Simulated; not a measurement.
# Sn2Zr6, r2SCAN: a self-consistent calculation at fixed positions

Program: an electronic-structure code (development build), plane waves with its own PAW datasets. The cell is a known structure type with other elements put in, at an estimated volume, with no exact symmetry. It was generated, and needn't be a real material.

## Input

Lengths are in Å, energies in eV and positions fractional. Keys for the starting density, mixing and convergence are left out.

```yaml
crystal:
  lattice:
    - [5.50021383, 0.13267626, -0.04858923]
    - [0.13267626, 5.67001222, -0.12762068]
    - [-0.04858923, -0.12762068, 5.40883428]
  atoms:
    - { symbol: Sn, position: [0.001836, 0.00385, 0.996059] }
    - { symbol: Sn, position: [0.49496, 0.483565, 0.518967] }
    - { symbol: Zr, position: [0.250207, 0.997963, 0.507375] }
    - { symbol: Zr, position: [0.487598, 0.73818, 0.980079] }
    - { symbol: Zr, position: [0.739842, 0.007634, 0.502636] }
    - { symbol: Zr, position: [0.500614, 0.256882, 0.004375] }
    - { symbol: Zr, position: [0.011874, 0.504428, 0.746399] }
    - { symbol: Zr, position: [0.973636, 0.481904, 0.23748] }
kpoints:
  mp_grid: { grid: [4, 3, 4], shift: [0.0, 0.0, 0.0] }
magnetization:
  spin_polarized: false
scf:
  occupations: { method: fermi_dirac }
  lower_state_search: "off"
hamiltonian:
  pseudopotentials: { kind: paw }
  xc: r2scan
basis:
  ecutwfc: 500
```

## Result

- Free energy: -37249.9342 eV per cell, -4656.2418 eV per atom (its zero depends on the PAW datasets)
- Energy extrapolated to zero smearing: -37249.7821 eV per cell
- Valence electrons: 100
- k-points at the start of the run: 26
- Spin: not polarised

Electrons near each atom are the smooth valence density's integral over a sphere (radii in Å: Sn 1.40, Zr 1.40). The spheres may overlap, only waves up to 11 Å⁻¹ are summed, and the values aren't ionic charges.

| Atom | Electrons |
|---|---|
| Sn 1 | 12.53 |
| Sn 2 | 12.58 |
| Zr 3 | 10.20 |
| Zr 4 | 10.17 |
| Zr 5 | 10.19 |
| Zr 6 | 10.19 |
| Zr 7 | 10.24 |
| Zr 8 | 10.21 |

Long-wave Fourier components of the smooth valence density, as its integral over the cell times exp(-iG·r), in electrons:

| h k l | d, Å | Re | Im |
|---|---|---|---|
| 0 1 0 | 5.661 | -1.02 | -2.71 |
| 1 0 0 | 5.495 | -0.74 | -0.37 |
| 0 0 1 | 5.404 | 0.55 | 3.25 |
| 1 1 0 | 4.039 | 6.23 | -0.29 |
| 0 1 -1 | 4.001 | 5.16 | 1.52 |
| 1 0 -1 | 3.885 | 3.15 | 1.34 |
| 1 -1 0 | 3.854 | 3.71 | -0.67 |
| 0 1 1 | 3.823 | 0.86 | 0.32 |
| 1 0 1 | 3.822 | 7.54 | -1.83 |
| 1 1 -1 | 3.306 | 2.56 | -2.68 |
| 1 1 1 | 3.168 | -0.31 | -0.39 |
| 1 -1 1 | 3.167 | -0.59 | 1.85 |
| 1 -1 -1 | 3.109 | 2.03 | -0.51 |
| 0 2 0 | 2.830 | 26.6 | 1.42 |

This state isn't known to be the ground state.
